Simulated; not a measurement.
# Pt6Pu2, r2SCAN: a self-consistent calculation at fixed positions

Program: an electronic-structure code (development build), plane waves with its own PAW datasets. The cell matches entry 1523570 of the Crystallography Open Database, at 1.010 times its volume per atom.

## Input

Lengths are in Å, energies in eV and positions fractional. Keys for the starting density, mixing and convergence are left out.

```yaml
crystal:
  lattice:
    - [4.11916512, 4.11916512, 0.0]
    - [0.0, 4.11916512, 4.11916512]
    - [4.11916512, 0.0, 4.11916512]
  atoms:
    - { symbol: Pt, position: [0.0, 0.5, 0.0] }
    - { symbol: Pt, position: [0.5, 0.0, 0.5] }
    - { symbol: Pt, position: [0.0, 0.0, 0.5] }
    - { symbol: Pt, position: [0.5, 0.5, 0.0] }
    - { symbol: Pt, position: [0.0, 0.5, 0.5] }
    - { symbol: Pt, position: [0.5, 0.0, 0.0] }
    - { symbol: Pu, position: [0.0, 0.0, 0.0], spin: 5.0 }
    - { symbol: Pu, position: [0.5, 0.5, 0.5], spin: 5.0 }
kpoints:
  mp_grid: { grid: [4, 4, 4], shift: [0.0, 0.0, 0.0] }
magnetization:
  spin_polarized: true
scf:
  occupations: { method: fermi_dirac }
hamiltonian:
  pseudopotentials: { kind: paw }
  xc: r2scan
basis:
  ecutwfc: 500
```

## Result

- Free energy: -105385.0357 eV per cell, -13173.1295 eV per atom (its zero depends on the PAW datasets)
- Energy extrapolated to zero smearing: -105384.9343 eV per cell
- Valence electrons: 140
- k-points at the start of the run: 36 (the crystal's symmetry wasn't imposed)
- Spin: collinear
- Total spin moment of the cell: about 8.8 μB

Electrons near each atom are the smooth valence density's integral over a sphere (radii in Å: Pt 1.40, Pu 1.40). The spheres may overlap, only waves up to 11 Å⁻¹ are summed, and the values aren't ionic charges. The spin moments are the program's own, from other spheres that don't overlap.

| Atom | Electrons | Spin moment, μB |
|---|---|---|
| Pt 1 | 17.09 | -0.04 |
| Pt 2 | 17.09 | -0.04 |
| Pt 3 | 17.09 | -0.04 |
| Pt 4 | 17.09 | -0.04 |
| Pt 5 | 17.09 | -0.04 |
| Pt 6 | 17.09 | -0.04 |
| Pu 7 | 13.39 | 4.31 |
| Pu 8 | 13.39 | 4.31 |

Long-wave Fourier components of the smooth valence density, as the integral over the cell of the density times exp(-iG·r), in electrons:

| h k l | d, Å | Re | Im |
|---|---|---|---|
| 0 1 1 | 4.119 | -6.73 | 0.00 |
| 1 0 1 | 4.119 | -6.73 | 0.00 |
| 1 1 0 | 4.119 | -6.73 | 0.00 |
| 1 2 1 | 2.913 | -7.02 | 0.00 |
| 2 1 1 | 2.913 | -7.02 | 0.00 |
| 0 1 -1 | 2.913 | -7.02 | 0.00 |
| 1 0 -1 | 2.913 | -7.02 | 0.00 |
| 1 1 2 | 2.913 | -7.02 | 0.00 |
| 1 -1 0 | 2.913 | -7.02 | 0.00 |
| 0 0 2 | 2.378 | 60.2 | 0.00 |
| 0 2 0 | 2.378 | 60.2 | 0.00 |
| 2 0 0 | 2.378 | 60.2 | 0.00 |
| 2 2 2 | 2.378 | 60.2 | 0.00 |
| 0 2 2 | 2.060 | 47.6 | 0.00 |

This state isn't known to be the ground state. An open f shell has many self-consistent states, and a run often ends in a higher one.
